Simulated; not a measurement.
# NdP2Pt2, r2SCAN +U: a self-consistent calculation at fixed positions

Program: an electronic-structure code (development build), plane waves with its own PAW datasets. The cell is a known structure type with other elements put in, then strained and with its atoms displaced. It was generated, and needn't be a real material.

## Input

Lengths are in Å, energies in eV and positions fractional. Keys for the starting density, mixing and convergence are left out.

```yaml
crystal:
  lattice:
    - [-0.034927, 4.029366, -0.091508]
    - [4.220568, -0.034927, 0.073003]
    - [2.005215, 2.107031, -4.838554]
  atoms:
    - { symbol: Nd, position: [0.012465, 0.986947, 0.998323] }
    - { symbol: P, position: [0.393773, 0.409748, 0.257283] }
    - { symbol: P, position: [0.632873, 0.587974, 0.766845] }
    - { symbol: Pt, position: [0.720642, 0.249872, 0.513927] }
    - { symbol: Pt, position: [0.272991, 0.77298, 0.482665] }
kpoints:
  mp_grid: { grid: [5, 5, 4], shift: [0.5, 0.0, 0.0] }
magnetization:
  spin_polarized: false
scf:
  occupations: { method: fermi_dirac, width: 0.1007 }
hamiltonian:
  pseudopotentials: { kind: paw }
  xc: r2scan
  hubbard:
    projectors: all-electron-ortho-atomic
    sites: [{ species: Pt, l: d, u_eff: 5.99 }]
basis:
  ecutwfc: 500
```

## Result

- Free energy: -33933.7253 eV per cell, -6786.7451 eV per atom (its zero depends on the PAW datasets)
- Energy extrapolated to zero smearing: -33933.5523 eV per cell
- Valence electrons: 60
- k-points at the start of the run: 51
- Spin: not polarised

Electrons near each atom are the smooth valence density's integral over a sphere (radii in Å: Nd 1.40, P 1.39, Pt 1.40). The spheres may overlap, only waves up to 11 Å⁻¹ are summed, and the values aren't ionic charges.

| Atom | Electrons |
|---|---|
| Nd 1 | 11.56 |
| P 2 | 5.24 |
| P 3 | 5.03 |
| Pt 4 | 17.59 |
| Pt 5 | 17.57 |

Eigenvalues of the Hubbard occupation matrices (for one spin):

- Pt 4 5d: 0.89 0.90 0.92 0.94 0.97
- Pt 5 5d: 0.88 0.91 0.92 0.94 0.96

Long-wave Fourier components of the smooth valence density, as its integral over the cell times exp(-iG·r), in electrons:

| h k l | d, Å | Re | Im |
|---|---|---|---|
| 0 0 1 | 4.823 | -19.0 | -0.23 |
| 0 1 0 | 3.915 | 5.93 | 0.57 |
| 0 1 1 | 3.816 | 6.16 | 0.94 |
| 1 0 1 | 3.776 | 6.46 | 0.06 |
| 1 0 0 | 3.657 | 0.24 | -0.42 |
| 1 -1 0 | 2.936 | -11.9 | -3.31 |
| 1 1 1 | 2.890 | -11.8 | 0.47 |
| 0 1 -1 | 2.601 | 3.24 | 0.75 |
| 1 -1 1 | 2.574 | 24.4 | 1.07 |
| 1 0 2 | 2.570 | 7.33 | -0.61 |
| 0 1 2 | 2.515 | 4.41 | 0.37 |
| 1 1 2 | 2.488 | 22.5 | -0.29 |
| 1 1 0 | 2.470 | 22.7 | -0.92 |
| 1 0 -1 | 2.459 | 10.6 | -0.37 |

This state isn't known to be the ground state.
